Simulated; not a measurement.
# NdB2Ru2, r2SCAN: a self-consistent calculation at fixed positions

Program: an electronic-structure code (development build), plane waves with its own PAW datasets. The cell is a crystal's, with a point defect. It was generated, and needn't be a real material.

## Input

Lengths are in Å, energies in eV and positions fractional. Keys for the starting density, mixing and convergence are left out.

```yaml
crystal:
  lattice:
    - [5.655079, -0.040874, 0.166291]
    - [-2.862937, 4.903999, -0.198113]
    - [0.090382, -0.072153, 3.054479]
  atoms:
    - { symbol: Nd, position: [0.991222, 0.009635, 0.024651] }
    - { symbol: B, position: [0.319939, 0.645017, 0.910238] }
    - { symbol: B, position: [0.663398, 0.328494, 0.95476] }
    - { symbol: Ru, position: [0.478878, 0.934175, 0.477614] }
    - { symbol: Ru, position: [0.454699, 0.478955, 0.482406] }
kpoints:
  mp_grid: { grid: [4, 4, 6], shift: [0.0, 0.0, 0.0] }
magnetization:
  spin_polarized: false
scf:
  occupations: { method: fermi_dirac }
  lower_state_search: standard
hamiltonian:
  pseudopotentials: { kind: paw }
  xc: r2scan
basis:
  ecutwfc: 500
```

## Result

- Free energy: -19435.8685 eV per cell, -3887.1737 eV per atom (its zero depends on the PAW datasets)
- Energy extrapolated to zero smearing: -19435.6889 eV per cell
- Valence electrons: 52
- k-points at the start of the run: 52
- Spin: not polarised

Electrons near each atom are the smooth valence density's integral over a sphere (radii in Å: Nd 1.40, B 1.15, Ru 1.40). The spheres may overlap, only waves up to 11 Å⁻¹ are summed, and the values aren't ionic charges.

| Atom | Electrons |
|---|---|
| Nd 1 | 11.60 |
| B 2 | 3.21 |
| B 3 | 2.39 |
| Ru 4 | 15.40 |
| Ru 5 | 15.48 |

Long-wave Fourier components of the smooth valence density, as its integral over the cell times exp(-iG·r), in electrons:

| h k l | d, Å | Re | Im |
|---|---|---|---|
| 1 -1 0 | 4.914 | 8.28 | 6.92 |
| 0 1 0 | 4.879 | 6.67 | 2.72 |
| 1 0 0 | 4.862 | -17.5 | -4.99 |
| 0 0 1 | 3.048 | -10.6 | -2.30 |
| 1 -2 0 | 2.834 | -7.78 | 6.53 |
| 2 -1 0 | 2.824 | 8.94 | -4.21 |
| 1 1 0 | 2.804 | 8.67 | -0.84 |
| 1 -1 1 | 2.681 | 4.62 | -4.15 |
| 0 1 -1 | 2.641 | 5.05 | -1.23 |
| 1 0 1 | 2.615 | 20.5 | 4.50 |
| 1 0 -1 | 2.551 | 20.0 | 2.89 |
| 0 1 1 | 2.533 | 4.95 | -3.96 |
| 1 -1 -1 | 2.508 | 3.74 | -1.97 |
| 2 -2 0 | 2.457 | 17.7 | -0.67 |

This state isn't known to be the ground state.
